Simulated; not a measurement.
# KH4, B3LYP: a self-consistent calculation at fixed positions

Program: an electronic-structure code (development build), plane waves with its own PAW datasets. The system is an isolated atom, molecule or cluster in a periodic box.

## Input

Lengths are in Å, energies in eV and positions fractional. Keys for the starting density, mixing and convergence are left out.

```yaml
crystal:
  lattice:
    - [13.693767, 0.0, 0.0]
    - [0.0, 13.693767, 0.0]
    - [0.0, 0.0, 13.693767]
  atoms:
    - { symbol: K, position: [0.5, 0.5, 0.5] }
    - { symbol: H, position: [0.589301668, 0.589301668, 0.589301668] }
    - { symbol: H, position: [0.589301668, 0.410698332, 0.410698332] }
    - { symbol: H, position: [0.410698332, 0.589301668, 0.410698332] }
    - { symbol: H, position: [0.410698332, 0.410698332, 0.589301668] }
kpoints:
  mp_grid: { grid: [1, 1, 1], shift: [0, 0, 0] }
magnetization:
  spin_polarized: false
scf:
  occupations: { method: cold, width: 0.0144 }
hamiltonian:
  pseudopotentials: { kind: paw }
  xc: b3lyp
total_charge: -1
basis:
  ecutwfc: 420
```

## Result

- Free energy: -1601.6828 eV per cell, -320.3366 eV per atom (its zero depends on the PAW datasets)
- Valence electrons: 14
- k-points at the start of the run: 1
- Spin: not polarised

Electrons near each atom are the smooth valence density's integral over a sphere (radii in Å: K 1.40, H 0.66). The spheres may overlap, only waves up to 11 Å⁻¹ are summed, and the values aren't ionic charges.

| Atom | Electrons |
|---|---|
| K 1 | 7.98 |
| H 2 | 0.54 |
| H 3 | 0.54 |
| H 4 | 0.54 |
| H 5 | 0.54 |

Long-wave Fourier components of the smooth valence density, as its integral over the cell times exp(-iG·r), in electrons:

| h k l | d, Å | Re | Im |
|---|---|---|---|
| 0 0 1 | 13.694 | -12.7 | 0.00 |
| 0 1 0 | 13.694 | -12.7 | 0.00 |
| 1 0 0 | 13.694 | -12.7 | 0.00 |
| 0 1 1 | 9.683 | 11.6 | 0.00 |
| 0 1 -1 | 9.683 | 11.6 | 0.00 |
| 1 0 1 | 9.683 | 11.6 | 0.00 |
| 1 0 -1 | 9.683 | 11.6 | 0.00 |
| 1 1 0 | 9.683 | 11.6 | 0.00 |
| 1 -1 0 | 9.683 | 11.6 | 0.00 |
| 1 1 1 | 7.906 | -10.6 | -0.80 |
| 1 1 -1 | 7.906 | -10.6 | 0.80 |
| 1 -1 1 | 7.906 | -10.6 | 0.80 |
| 1 -1 -1 | 7.906 | -10.6 | -0.80 |
| 0 0 2 | 6.847 | 9.48 | 0.00 |

This state isn't known to be the ground state.
